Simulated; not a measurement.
# Bi2Te4Si2SrCd2Ge2, PBE: a self-consistent calculation at fixed positions

Program: an electronic-structure code (development build), plane waves with its own PAW datasets. The cell is a stack of two films. It was generated, and needn't be a real material.

## Input

Lengths are in Å, energies in eV and positions fractional. Keys for the starting density, mixing and convergence are left out.

```yaml
crystal:
  lattice:
    - [4.44942, -0.053775, -0.019993]
    - [2.178138, 3.832581, -0.043304]
    - [-0.10137, -0.195007, 22.290025]
  atoms:
    - { symbol: Bi, position: [0.243673, 0.993547, 0.116986] }
    - { symbol: Bi, position: [0.661025, 0.294693, 0.453865] }
    - { symbol: Te, position: [0.689024, 0.205281, 0.213489] }
    - { symbol: Te, position: [0.010028, 0.596058, 0.508812] }
    - { symbol: Te, position: [0.954938, 0.645289, 0.036481] }
    - { symbol: Te, position: [0.382787, 0.917318, 0.359529] }
    - { symbol: Si, position: [0.942461, 0.622279, 0.279946] }
    - { symbol: Si, position: [0.361315, 0.852549, 0.608829] }
    - { symbol: Sr, position: [0.792681, 0.354163, 0.825922] }
    - { symbol: Cd, position: [0.071695, 0.75001, 0.698253] }
    - { symbol: Cd, position: [0.399982, 0.136792, 0.942784] }
    - { symbol: Ge, position: [0.159734, 0.748522, 0.903982] }
    - { symbol: Ge, position: [0.544572, 0.026096, 0.732341] }
kpoints:
  mp_grid: { grid: [5, 5, 1], shift: [0.0, 0.0, 0.5] }
magnetization:
  spin_polarized: false
scf:
  occupations: { method: fermi_dirac }
  lower_state_search: "off"
hamiltonian:
  pseudopotentials: { kind: paw }
  xc: pbe
basis:
  ecutwfc: 420
```

## Result

- Free energy: -82624.0808 eV per cell, -6355.6985 eV per atom (its zero depends on the PAW datasets)
- Energy extrapolated to zero smearing: -82623.9636 eV per cell
- Valence electrons: 180
- k-points at the start of the run: 13
- Spin: not polarised

Electrons near each atom are the smooth valence density's integral over a sphere (radii in Å: Bi 1.40, Te 1.40, Si 1.40, Sr 1.40, Cd 1.40, Ge 1.40). The spheres may overlap, only waves up to 11 Å⁻¹ are summed, and the values aren't ionic charges.

| Atom | Electrons |
|---|---|
| Bi 1 | 12.71 |
| Bi 2 | 12.84 |
| Te 3 | 14.06 |
| Te 4 | 14.17 |
| Te 5 | 14.05 |
| Te 6 | 14.03 |
| Si 7 | 2.84 |
| Si 8 | 2.76 |
| Sr 9 | 8.07 |
| Cd 10 | 19.00 |
| Cd 11 | 18.86 |
| Ge 12 | 12.97 |
| Ge 13 | 13.07 |

Long-wave Fourier components of the smooth valence density, as its integral over the cell times exp(-iG·r), in electrons:

| h k l | d, Å | Re | Im |
|---|---|---|---|
| 0 0 1 | 22.287 | 12.8 | 10.3 |
| 0 0 2 | 11.143 | 8.22 | 9.52 |
| 0 0 3 | 7.429 | 4.27 | -12.5 |
| 0 0 4 | 5.572 | 15.7 | 38.4 |
| 0 0 5 | 4.457 | -35.4 | 13.4 |
| 1 0 0 | 3.895 | 3.57 | -13.3 |
| 0 1 0 | 3.858 | 20.8 | 11.9 |
| 1 0 1 | 3.837 | 9.10 | -4.31 |
| 1 0 -1 | 3.836 | -8.97 | -25.7 |
| 1 1 0 | 3.814 | -8.95 | 25.1 |
| 0 1 -1 | 3.813 | 30.2 | -2.18 |
| 0 1 1 | 3.791 | -4.65 | -6.78 |
| 1 1 -1 | 3.770 | 12.6 | 6.41 |
| 1 1 1 | 3.749 | -32.5 | -5.80 |

This state isn't known to be the ground state.
